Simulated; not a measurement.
# YbP, PBE: a self-consistent calculation at fixed positions

Program: an electronic-structure code (development build), plane waves with its own PAW datasets. The cell is a known structure type with other elements put in, at an estimated volume. It was generated, and needn't be a real material.

## Input

Lengths are in Å, energies in eV and positions fractional. Keys for the starting density, mixing and convergence are left out.

```yaml
crystal:
  lattice:
    - [0.0, 2.803785, 2.803785]
    - [2.803785, 0.0, 2.803785]
    - [2.803785, 2.803785, 0.0]
  atoms:
    - { symbol: Yb, position: [0.5, 0.5, 0.5] }
    - { symbol: P, position: [0.0, 0.0, 0.0] }
kpoints:
  mp_grid: { grid: [6, 6, 6], shift: [0.0, 0.0, 0.0] }
magnetization:
  spin_polarized: false
scf:
  occupations: { method: gaussian, width: 0.0174 }
  lower_state_search: "off"
hamiltonian:
  pseudopotentials: { kind: paw }
  xc: pbe
basis:
  ecutwfc: 420
```

## Result

- Free energy: -14553.1037 eV per cell, -7276.5518 eV per atom (its zero depends on the PAW datasets)
- Energy extrapolated to zero smearing: -14553.1034 eV per cell
- Valence electrons: 29
- k-points at the start of the run: 16
- Spin: not polarised

Electrons near each atom are the smooth valence density's integral over a sphere (radii in Å: Yb 1.40, P 1.39). The spheres may overlap, only waves up to 11 Å⁻¹ are summed, and the values aren't ionic charges.

| Atom | Electrons |
|---|---|
| Yb 1 | 22.06 |
| P 2 | 4.57 |

Long-wave Fourier components of the smooth valence density, as its integral over the cell times exp(-iG·r), in electrons:

| h k l | d, Å | Re | Im |
|---|---|---|---|
| 1 1 1 | 3.237 | -15.0 | 0.00 |
| 0 0 1 | 3.237 | -15.0 | 0.00 |
| 0 1 0 | 3.237 | -15.0 | 0.00 |
| 1 0 0 | 3.237 | -15.0 | 0.00 |
| 0 1 1 | 2.804 | 17.2 | 0.00 |
| 1 0 1 | 2.804 | 17.2 | 0.00 |
| 1 1 0 | 2.804 | 17.2 | 0.00 |
| 1 1 2 | 1.983 | 12.0 | 0.00 |
| 1 2 1 | 1.983 | 12.0 | 0.00 |
| 1 -1 0 | 1.983 | 12.0 | 0.00 |
| 2 1 1 | 1.983 | 12.0 | 0.00 |
| 0 1 -1 | 1.983 | 12.0 | 0.00 |
| 1 0 -1 | 1.983 | 12.0 | 0.00 |
| 2 2 1 | 1.691 | -9.73 | 0.00 |

This state isn't known to be the ground state.
